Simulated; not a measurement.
# Tl, PBE: a self-consistent calculation at fixed positions

Program: an electronic-structure code (development build), plane waves with its own PAW datasets. The cell is a known structure type with other elements put in, at an estimated volume. It was generated, and needn't be a real material.

## Input

Lengths are in Å, energies in eV and positions fractional. Keys for the starting density, mixing and convergence are left out.

```yaml
crystal:
  lattice:
    - [0.0, 2.535503, 2.535503]
    - [2.535503, 0.0, 2.535503]
    - [2.535503, 2.535503, 0.0]
  atoms:
    - { symbol: Tl, position: [0.0, 0.0, 0.0] }
kpoints:
  mp_grid: { grid: [6, 6, 6], shift: [0.0, 0.0, 0.0] }
magnetization:
  spin_polarized: false
scf:
  occupations: { method: fermi_dirac, width: 0.011 }
  lower_state_search: "off"
hamiltonian:
  pseudopotentials: { kind: paw }
  xc: pbe
basis:
  ecutwfc: 420
```

## Result

- Free energy: -11444.1251 eV per cell, -11444.1251 eV per atom (its zero depends on the PAW datasets)
- Energy extrapolated to zero smearing: -11444.1244 eV per cell
- Valence electrons: 13
- k-points at the start of the run: 16
- Spin: not polarised

Electrons near each atom are the smooth valence density's integral over a sphere (radii in Å: Tl 1.40). The spheres may overlap, only waves up to 11 Å⁻¹ are summed, and the values aren't ionic charges.

| Atom | Electrons |
|---|---|
| Tl 1 | 11.20 |

Long-wave Fourier components of the smooth valence density, as its integral over the cell times exp(-iG·r), in electrons:

| h k l | d, Å | Re | Im |
|---|---|---|---|
| 0 0 1 | 2.928 | 6.70 | 0.00 |
| 0 1 0 | 2.928 | 6.70 | 0.00 |
| 1 0 0 | 2.928 | 6.70 | 0.00 |
| 1 1 1 | 2.928 | 6.70 | 0.00 |
| 0 1 1 | 2.535 | 5.61 | 0.00 |
| 1 0 1 | 2.535 | 5.61 | 0.00 |
| 1 1 0 | 2.535 | 5.61 | 0.00 |
| 0 1 -1 | 1.793 | 3.05 | 0.00 |
| 1 0 -1 | 1.793 | 3.05 | 0.00 |
| 1 1 2 | 1.793 | 3.05 | 0.00 |
| 1 2 1 | 1.793 | 3.05 | 0.00 |
| 1 -1 0 | 1.793 | 3.05 | 0.00 |
| 2 1 1 | 1.793 | 3.05 | 0.00 |
| 0 1 2 | 1.529 | 2.01 | 0.00 |

This state isn't known to be the ground state.
